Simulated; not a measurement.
# Nb5Pd4P4, PBE: a self-consistent calculation at fixed positions

Program: an electronic-structure code (development build), plane waves with its own PAW datasets. The cell is strained, with displaced atoms. It was generated, and needn't be a real material.

## Input

Lengths are in Å, energies in eV and positions fractional. Keys for the starting density, mixing and convergence are left out.

```yaml
crystal:
  lattice:
    - [-0.015091, 0.092659, 3.582516]
    - [5.01942, -5.003181, 1.638605]
    - [5.036054, 5.004724, -1.681365]
  atoms:
    - { symbol: Nb, position: [0.039503, 0.995553, 0.997982] }
    - { symbol: Nb, position: [0.378469, 0.941993, 0.709364] }
    - { symbol: Nb, position: [0.29345, 0.324554, 0.944114] }
    - { symbol: Nb, position: [0.586098, 0.077246, 0.300842] }
    - { symbol: Nb, position: [0.677774, 0.685086, 0.055519] }
    - { symbol: Pd, position: [0.084413, 0.275982, 0.518577] }
    - { symbol: Pd, position: [0.38491, 0.481939, 0.284577] }
    - { symbol: Pd, position: [0.919302, 0.694929, 0.470699] }
    - { symbol: Pd, position: [0.589509, 0.503361, 0.726747] }
    - { symbol: P, position: [0.286728, 0.824585, 0.301167] }
    - { symbol: P, position: [0.053301, 0.667501, 0.811252] }
    - { symbol: P, position: [0.733595, 0.189257, 0.720375] }
    - { symbol: P, position: [0.937849, 0.263386, 0.159448] }
kpoints:
  mp_grid: { grid: [5, 3, 3], shift: [0.0, 0.0, 0.0] }
magnetization:
  spin_polarized: false
scf:
  occupations: { method: fermi_dirac }
  lower_state_search: "off"
hamiltonian:
  pseudopotentials: { kind: paw }
  xc: pbe
basis:
  ecutwfc: 420
```

## Result

- Free energy: -53681.7341 eV per cell, -4129.3642 eV per atom (its zero depends on the PAW datasets)
- Energy extrapolated to zero smearing: -53681.6398 eV per cell
- Valence electrons: 157
- k-points at the start of the run: 23
- Spin: not polarised

Electrons near each atom are the smooth valence density's integral over a sphere (radii in Å: Nb 1.40, Pd 1.40, P 1.39). The spheres may overlap, only waves up to 11 Å⁻¹ are summed, and the values aren't ionic charges.

| Atom | Electrons |
|---|---|
| Nb 1 | 12.07 |
| Nb 2 | 11.55 |
| Nb 3 | 11.84 |
| Nb 4 | 11.73 |
| Nb 5 | 11.61 |
| Pd 6 | 17.72 |
| Pd 7 | 17.68 |
| Pd 8 | 17.70 |
| Pd 9 | 18.10 |
| P 10 | 5.39 |
| P 11 | 5.59 |
| P 12 | 5.60 |
| P 13 | 5.66 |

Long-wave Fourier components of the smooth valence density, as its integral over the cell times exp(-iG·r), in electrons:

| h k l | d, Å | Re | Im |
|---|---|---|---|
| 0 0 1 | 7.125 | -10.5 | -0.05 |
| 0 1 0 | 7.120 | -17.7 | -3.63 |
| 0 1 -1 | 5.045 | 7.38 | 1.73 |
| 0 1 1 | 5.028 | 9.54 | 0.56 |
| 0 0 2 | 3.562 | 0.66 | 4.63 |
| 0 2 0 | 3.560 | 4.99 | -3.41 |
| 1 0 0 | 3.429 | -4.92 | -5.62 |
| 1 0 -1 | 3.381 | -8.15 | -0.55 |
| 1 1 0 | 3.363 | -5.09 | -2.03 |
| 1 1 -1 | 3.319 | -8.68 | -4.95 |
| 0 1 -2 | 3.190 | 7.11 | 3.22 |
| 0 2 -1 | 3.189 | 19.5 | 1.23 |
| 0 1 2 | 3.181 | 8.27 | -1.77 |
| 0 2 1 | 3.180 | 3.42 | 6.98 |

This state isn't known to be the ground state.
